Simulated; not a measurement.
# Sr2Fe4As4, PBE: a self-consistent calculation at fixed positions

Program: an electronic-structure code (development build), plane waves with its own PAW datasets. The cell is strained, with displaced atoms. It was generated, and needn't be a real material.

## Input

Lengths are in Å, energies in eV and positions fractional. Keys for the starting density, mixing and convergence are left out.

```yaml
crystal:
  lattice:
    - [-0.132337, 2.682662, 5.92951]
    - [5.648926, -5.618746, -0.006358]
    - [2.771516, 2.755842, -0.092871]
  atoms:
    - { symbol: Sr, position: [0.991062, 0.997293, 0.023628] }
    - { symbol: Sr, position: [0.021192, 0.493956, 0.955226] }
    - { symbol: Fe, position: [0.499758, 0.126914, 0.283592], spin: 4.0 }
    - { symbol: Fe, position: [0.496701, 0.614403, 0.287826], spin: 4.0 }
    - { symbol: Fe, position: [0.497395, 0.398068, 0.788879], spin: -4.0 }
    - { symbol: Fe, position: [0.490117, 0.873645, 0.733529], spin: -4.0 }
    - { symbol: As, position: [0.74017, 0.183106, 0.630753] }
    - { symbol: As, position: [0.711161, 0.679524, 0.645576] }
    - { symbol: As, position: [0.267765, 0.331747, 0.370755] }
    - { symbol: As, position: [0.28555, 0.828942, 0.38506] }
kpoints:
  mp_grid: { grid: [3, 3, 5], shift: [0.5, 0.5, 0.5] }
magnetization:
  spin_polarized: true
scf:
  occupations: { method: gaussian, width: 0.0113 }
hamiltonian:
  pseudopotentials: { kind: paw }
  xc: pbe
basis:
  ecutwfc: 420
```

## Result

- Free energy: -44438.8940 eV per cell, -4443.8894 eV per atom (its zero depends on the PAW datasets)
- Energy extrapolated to zero smearing: -44438.8938 eV per cell
- Valence electrons: 144
- k-points at the start of the run: 23
- Spin: collinear
- Total spin moment of the cell: about -0.9 μB

Electrons near each atom are the smooth valence density's integral over a sphere (radii in Å: Sr 1.40, Fe 1.40, As 1.40). The spheres may overlap, only waves up to 11 Å⁻¹ are summed, and the values aren't ionic charges. The spin moments are the program's own, from other spheres that don't overlap.

| Atom | Electrons | Spin moment, μB |
|---|---|---|
| Sr 1 | 8.08 | 0.00 |
| Sr 2 | 8.10 | 0.01 |
| Fe 3 | 15.79 | 1.96 |
| Fe 4 | 16.14 | -0.67 |
| Fe 5 | 15.93 | -1.55 |
| Fe 6 | 16.09 | -0.65 |
| As 7 | 14.31 | -0.01 |
| As 8 | 14.56 | 0.03 |
| As 9 | 14.46 | 0.01 |
| As 10 | 14.56 | 0.00 |

Long-wave Fourier components of the smooth valence density, as its integral over the cell times exp(-iG·r), in electrons:

| h k l | d, Å | Re | Im |
|---|---|---|---|
| 0 1 0 | 7.555 | -2.84 | 0.71 |
| 1 0 0 | 5.969 | -51.2 | -2.09 |
| 1 -1 0 | 5.635 | 1.68 | 5.89 |
| 1 1 0 | 4.094 | 3.37 | -2.87 |
| 1 -2 0 | 3.780 | -26.1 | -3.75 |
| 0 2 0 | 3.777 | -10.6 | 2.26 |
| 0 0 1 | 3.765 | -23.9 | 2.58 |
| 1 0 1 | 3.660 | -11.6 | 1.77 |
| 0 1 1 | 3.499 | -6.55 | -5.49 |
| 1 -1 1 | 3.441 | 2.74 | -5.20 |
| 0 1 -1 | 3.254 | 0.17 | -0.21 |
| 1 1 1 | 3.164 | 5.65 | 5.07 |
| 2 -1 0 | 3.137 | -1.66 | 2.51 |
| 2 0 0 | 2.985 | 16.6 | 2.23 |

This state isn't known to be the ground state.
